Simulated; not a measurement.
# Fe2F4, PBE +U: a self-consistent calculation at fixed positions

Program: an electronic-structure code (development build), plane waves with its own PAW datasets. The cell is a known structure type with other elements put in, at an estimated volume. It was generated, and needn't be a real material.

## Input

Lengths are in Å, energies in eV and positions fractional. Keys for the starting density, mixing and convergence are left out.

```yaml
crystal:
  lattice:
    - [4.83522023, 0.0, 0.0]
    - [0.0, 4.83522023, 0.0]
    - [0.0, 0.0, 3.17844013]
  atoms:
    - { symbol: Fe, position: [0.0, 0.0, 0.0], spin: 4.0 }
    - { symbol: Fe, position: [0.5, 0.5, 0.5], spin: -4.0 }
    - { symbol: F, position: [0.304, 0.304, 0.0] }
    - { symbol: F, position: [0.696, 0.696, 0.0] }
    - { symbol: F, position: [0.804, 0.196, 0.5] }
    - { symbol: F, position: [0.196, 0.804, 0.5] }
kpoints:
  mp_grid: { grid: [4, 4, 6], shift: [0.5, 0.5, 0.0] }
magnetization:
  spin_polarized: true
scf:
  occupations: { method: fermi_dirac }
hamiltonian:
  pseudopotentials: { kind: paw }
  xc: pbe
  hubbard:
    projectors: all-electron-ortho-atomic
    sites: [{ species: Fe, l: d, u_eff: 2.89 }]
basis:
  ecutwfc: 420
```

## Result

- Free energy: -12193.8412 eV per cell, -2032.3069 eV per atom (its zero depends on the PAW datasets)
- Energy extrapolated to zero smearing: -12193.8412 eV per cell
- Valence electrons: 60
- k-points at the start of the run: 24
- Spin: collinear
- Total spin moment of the cell: about 0.0 μB

Electrons near each atom are the smooth valence density's integral over a sphere (radii in Å: Fe 1.40, F 0.96). The spheres may overlap, only waves up to 11 Å⁻¹ are summed, and the values aren't ionic charges. The spin moments are the program's own, from other spheres that don't overlap.

| Atom | Electrons | Spin moment, μB |
|---|---|---|
| Fe 1 | 15.33 | 3.45 |
| Fe 2 | 15.33 | -3.45 |
| F 3 | 6.74 | -0.02 |
| F 4 | 6.74 | -0.02 |
| F 5 | 6.74 | 0.02 |
| F 6 | 6.74 | 0.02 |

Long-wave Fourier components of the smooth valence density, as its integral over the cell times exp(-iG·r), in electrons:

| h k l | d, Å | Re | Im |
|---|---|---|---|
| 1 1 0 | 3.419 | 26.6 | 0.00 |
| 1 -1 0 | 3.419 | 26.6 | 0.00 |
| 0 1 1 | 2.656 | 14.2 | 0.00 |
| 0 1 -1 | 2.656 | 14.2 | 0.00 |
| 1 0 1 | 2.656 | 14.2 | 0.00 |
| 1 0 -1 | 2.656 | 14.2 | 0.00 |
| 0 2 0 | 2.418 | 5.05 | 0.00 |
| 2 0 0 | 2.418 | 5.05 | 0.00 |
| 1 1 1 | 2.328 | -16.3 | 0.00 |
| 1 1 -1 | 2.328 | -16.3 | 0.00 |
| 1 -1 1 | 2.328 | 16.3 | 0.00 |
| 1 -1 -1 | 2.328 | 16.3 | 0.00 |
| 1 2 0 | 2.162 | 10.5 | 0.00 |
| 1 -2 0 | 2.162 | -10.5 | 0.00 |

This state isn't known to be the ground state.
